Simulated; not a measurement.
# O6Bi2TeMg, r2SCAN: a self-consistent calculation at fixed positions

Program: an electronic-structure code (development build), plane waves with its own PAW datasets. The cell is a known structure type with other elements put in, at an estimated volume. It was generated, and needn't be a real material.

## Input

Lengths are in Å, energies in eV and positions fractional. Keys for the starting density, mixing and convergence are left out.

```yaml
crystal:
  lattice:
    - [0.0, 3.982009, 3.982009]
    - [3.982009, 0.0, 3.982009]
    - [3.982009, 3.982009, 0.0]
  atoms:
    - { symbol: O, position: [0.7393, 0.2607, 0.2607] }
    - { symbol: O, position: [0.2607, 0.7393, 0.2607] }
    - { symbol: O, position: [0.2607, 0.7393, 0.7393] }
    - { symbol: O, position: [0.7393, 0.2607, 0.7393] }
    - { symbol: O, position: [0.2607, 0.2607, 0.7393] }
    - { symbol: O, position: [0.7393, 0.7393, 0.2607] }
    - { symbol: Bi, position: [0.25, 0.25, 0.25] }
    - { symbol: Bi, position: [0.75, 0.75, 0.75] }
    - { symbol: Te, position: [0.5, 0.5, 0.5] }
    - { symbol: Mg, position: [0.0, 0.0, 0.0] }
kpoints:
  mp_grid: { grid: [4, 4, 4], shift: [0.0, 0.0, 0.0] }
magnetization:
  spin_polarized: false
scf:
  occupations: { method: fermi_dirac, width: 0.0338 }
  lower_state_search: "off"
hamiltonian:
  pseudopotentials: { kind: paw }
  xc: r2scan
basis:
  ecutwfc: 500
```

## Result

- Free energy: -37150.7438 eV per cell, -3715.0744 eV per atom (its zero depends on the PAW datasets)
- Energy extrapolated to zero smearing: -37150.7335 eV per cell
- Valence electrons: 92
- k-points at the start of the run: 8
- Spin: not polarised

Electrons near each atom are the smooth valence density's integral over a sphere (radii in Å: O 0.95, Bi 1.40, Te 1.40, Mg 1.40). The spheres may overlap, only waves up to 11 Å⁻¹ are summed, and the values aren't ionic charges.

| Atom | Electrons |
|---|---|
| O 1 | 5.77 |
| O 2 | 5.77 |
| O 3 | 5.77 |
| O 4 | 5.77 |
| O 5 | 5.77 |
| O 6 | 5.77 |
| Bi 7 | 12.54 |
| Bi 8 | 12.54 |
| Te 9 | 15.56 |
| Mg 10 | 9.56 |

Long-wave Fourier components of the smooth valence density, as its integral over the cell times exp(-iG·r), in electrons:

| h k l | d, Å | Re | Im |
|---|---|---|---|
| 0 1 0 | 4.598 | -5.90 | 0.00 |
| 1 0 0 | 4.598 | -5.90 | 0.00 |
| 1 1 1 | 4.598 | -5.90 | 0.00 |
| 0 0 1 | 4.598 | -5.90 | 0.00 |
| 1 1 0 | 3.982 | 9.42 | 0.00 |
| 0 1 1 | 3.982 | 9.42 | 0.00 |
| 1 0 1 | 3.982 | 9.42 | 0.00 |
| 1 -1 0 | 2.816 | 21.6 | 0.00 |
| 1 2 1 | 2.816 | 21.6 | 0.00 |
| 2 1 1 | 2.816 | 21.6 | 0.00 |
| 0 1 -1 | 2.816 | 21.6 | 0.00 |
| 1 0 -1 | 2.816 | 21.6 | 0.00 |
| 1 1 2 | 2.816 | 21.6 | 0.00 |
| 0 2 1 | 2.401 | -0.56 | 0.00 |

This state isn't known to be the ground state.
